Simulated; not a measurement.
# Cl20N4B4Al3, r2SCAN: a self-consistent calculation at fixed positions

Program: an electronic-structure code (development build), plane waves with its own PAW datasets. The cell is a crystal's, with a point defect. It was generated, and needn't be a real material.

## Input

Lengths are in Å, energies in eV and positions fractional. Keys for the starting density, mixing and convergence are left out.

```yaml
crystal:
  lattice:
    - [5.127358, -3.029628, -7.618896]
    - [3.079935, 8.110332, -0.313753]
    - [6.010527, -5.109058, 7.982112]
  atoms:
    - { symbol: Cl, position: [0.040998, 0.222627, 0.408723] }
    - { symbol: Cl, position: [0.539359, 0.711212, 0.903862] }
    - { symbol: Cl, position: [0.471145, 0.260855, 0.093871] }
    - { symbol: Cl, position: [0.972066, 0.770964, 0.589907] }
    - { symbol: Cl, position: [0.266189, 0.498881, 0.463138] }
    - { symbol: Cl, position: [0.762089, 0.003687, 0.962542] }
    - { symbol: Cl, position: [0.232635, 0.996513, 0.041025] }
    - { symbol: Cl, position: [0.732459, 0.494772, 0.524729] }
    - { symbol: Cl, position: [0.062993, 0.760529, 0.257892] }
    - { symbol: Cl, position: [0.565075, 0.252879, 0.748618] }
    - { symbol: Cl, position: [0.424785, 0.728121, 0.246273] }
    - { symbol: Cl, position: [0.933647, 0.244506, 0.750693] }
    - { symbol: "N", position: [0.234447, 0.265277, 0.628489] }
    - { symbol: "N", position: [0.730412, 0.770344, 0.134941] }
    - { symbol: "N", position: [0.267847, 0.238151, 0.866927] }
    - { symbol: "N", position: [0.75763, 0.744483, 0.375755] }
    - { symbol: Cl, position: [0.330806, 0.912937, 0.668974] }
    - { symbol: Cl, position: [0.825628, 0.401849, 0.159864] }
    - { symbol: Cl, position: [0.166081, 0.598993, 0.837423] }
    - { symbol: Cl, position: [0.670643, 0.105213, 0.323111] }
    - { symbol: Cl, position: [0.341569, 0.155246, 0.395207] }
    - { symbol: Cl, position: [0.834186, 0.652842, 0.893378] }
    - { symbol: Cl, position: [0.172883, 0.343121, 0.114902] }
    - { symbol: Cl, position: [0.669741, 0.857316, 0.604127] }
    - { symbol: B, position: [0.219769, 0.285172, 0.505152] }
    - { symbol: B, position: [0.701776, 0.789316, 0.999873] }
    - { symbol: B, position: [0.282641, 0.222457, 0.007825] }
    - { symbol: B, position: [0.775987, 0.727009, 0.50344] }
    - { symbol: Al, position: [0.864843, 0.673373, 0.231771] }
    - { symbol: Al, position: [0.134894, 0.33028, 0.761771] }
    - { symbol: Al, position: [0.654019, 0.838088, 0.274507] }
kpoints:
  mp_grid: { grid: [2, 2, 2], shift: [0.5, 0.0, 0.5] }
magnetization:
  spin_polarized: false
scf:
  occupations: { method: fermi_dirac }
  lower_state_search: "off"
hamiltonian:
  pseudopotentials: { kind: paw }
  xc: r2scan
total_charge: 1
basis:
  ecutwfc: 500
```

## Result

- Free energy: -25467.0921 eV per cell, -821.5191 eV per atom (its zero depends on the PAW datasets)
- Energy extrapolated to zero smearing: -25466.2840 eV per cell
- Valence electrons: 180
- k-points at the start of the run: 4
- Spin: not polarised

Electrons near each atom are the smooth valence density's integral over a sphere (radii in Å: Cl 1.28, N 1.02, B 1.15, Al 1.40). The spheres may overlap, only waves up to 11 Å⁻¹ are summed, and the values aren't ionic charges.

| Atom | Electrons |
|---|---|
| Cl 1 | 6.16 |
| Cl 2 | 6.27 |
| Cl 3 | 6.14 |
| Cl 4 | 6.10 |
| Cl 5 | 6.04 |
| Cl 6 | 6.04 |
| Cl 7 | 6.02 |
| Cl 8 | 6.02 |
| Cl 9 | 6.30 |
| Cl 10 | 5.82 |
| Cl 11 | 6.10 |
| Cl 12 | 6.26 |
| N 13 | 4.80 |
| N 14 | 4.97 |
| N 15 | 4.53 |
| N 16 | 5.03 |
| Cl 17 | 5.81 |
| Cl 18 | 6.12 |
| Cl 19 | 6.11 |
| Cl 20 | 6.13 |
| Cl 21 | 6.06 |
| Cl 22 | 6.04 |
| Cl 23 | 6.16 |
| Cl 24 | 6.20 |
| B 25 | 3.45 |
| B 26 | 3.21 |
| B 27 | 3.07 |
| B 28 | 3.35 |
| Al 29 | 2.93 |
| Al 30 | 2.97 |
| Al 31 | 3.18 |

Long-wave Fourier components of the smooth valence density, as its integral over the cell times exp(-iG·r), in electrons:

| h k l | d, Å | Re | Im |
|---|---|---|---|
| 0 0 1 | 10.694 | -0.30 | -3.46 |
| 1 0 0 | 9.519 | 0.60 | 2.01 |
| 0 1 0 | 8.324 | -0.39 | 0.66 |
| 1 0 -1 | 7.751 | -10.8 | -1.24 |
| 0 1 -1 | 7.667 | -3.15 | 0.82 |
| 1 -1 0 | 6.661 | 19.4 | 1.31 |
| 1 0 1 | 6.606 | -0.15 | 2.33 |
| 1 1 -1 | 5.993 | -0.41 | -1.41 |
| 1 -1 1 | 5.949 | -2.89 | -1.34 |
| 1 1 0 | 5.934 | -40.6 | 1.72 |
| 0 1 1 | 5.838 | 7.02 | -0.92 |
| 1 -1 -1 | 5.398 | 0.33 | 1.12 |
| 0 0 2 | 5.347 | 2.79 | 0.32 |
| 0 1 -2 | 5.194 | 1.72 | 1.52 |

This state isn't known to be the ground state.
